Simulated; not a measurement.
# Bi2F4, r2SCAN: a self-consistent calculation at fixed positions

Program: an electronic-structure code (development build), plane waves with its own PAW datasets. The cell is a known structure type with other elements put in, then strained and with its atoms displaced. It was generated, and needn't be a real material.

## Input

Lengths are in Å, energies in eV and positions fractional. Keys for the starting density, mixing and convergence are left out.

```yaml
crystal:
  lattice:
    - [3.860308, 0.074203, -0.045562]
    - [0.074203, 3.662286, -0.021982]
    - [-0.075621, -0.036484, 6.254656]
  atoms:
    - { symbol: Bi, position: [0.044979, 0.517806, 0.207399] }
    - { symbol: Bi, position: [0.459258, 0.002578, 0.789275] }
    - { symbol: F, position: [0.999942, 0.482843, 0.654248] }
    - { symbol: F, position: [0.519276, 0.987624, 0.363206] }
    - { symbol: F, position: [0.028625, 0.03089, 0.005113] }
    - { symbol: F, position: [0.514864, 0.470522, 0.026269] }
kpoints:
  mp_grid: { grid: [5, 5, 3], shift: [0.5, 0.5, 0.5] }
magnetization:
  spin_polarized: false
scf:
  occupations: { method: fermi_dirac }
  lower_state_search: "off"
hamiltonian:
  pseudopotentials: { kind: paw }
  xc: r2scan
basis:
  ecutwfc: 500
```

## Result

- Free energy: -28058.3264 eV per cell, -4676.3877 eV per atom (its zero depends on the PAW datasets)
- Energy extrapolated to zero smearing: -28058.2723 eV per cell
- Valence electrons: 58
- k-points at the start of the run: 38
- Spin: not polarised

Electrons near each atom are the smooth valence density's integral over a sphere (radii in Å: Bi 1.40, F 0.96). The spheres may overlap, only waves up to 11 Å⁻¹ are summed, and the values aren't ionic charges.

| Atom | Electrons |
|---|---|
| Bi 1 | 12.68 |
| Bi 2 | 12.64 |
| F 3 | 6.66 |
| F 4 | 6.67 |
| F 5 | 6.84 |
| F 6 | 6.82 |

Long-wave Fourier components of the smooth valence density, as its integral over the cell times exp(-iG·r), in electrons:

| h k l | d, Å | Re | Im |
|---|---|---|---|
| 0 0 1 | 6.253 | 11.2 | -0.72 |
| 1 0 0 | 3.857 | -0.10 | -4.90 |
| 0 1 0 | 3.660 | 0.02 | -1.50 |
| 1 0 -1 | 3.318 | 0.25 | 4.18 |
| 1 0 1 | 3.249 | 0.97 | -8.10 |
| 0 1 -1 | 3.174 | -2.23 | -9.45 |
| 0 1 1 | 3.143 | 1.04 | 5.82 |
| 0 0 2 | 3.127 | -6.33 | -2.08 |
| 1 1 0 | 2.709 | -13.7 | -0.69 |
| 1 -1 0 | 2.604 | -13.2 | -0.41 |
| 1 1 -1 | 2.508 | 7.83 | 0.63 |
| 1 1 1 | 2.463 | 16.5 | -2.40 |
| 1 0 -2 | 2.457 | -0.01 | 16.3 |
| 1 -1 -1 | 2.411 | 9.37 | -1.11 |

This state isn't known to be the ground state.
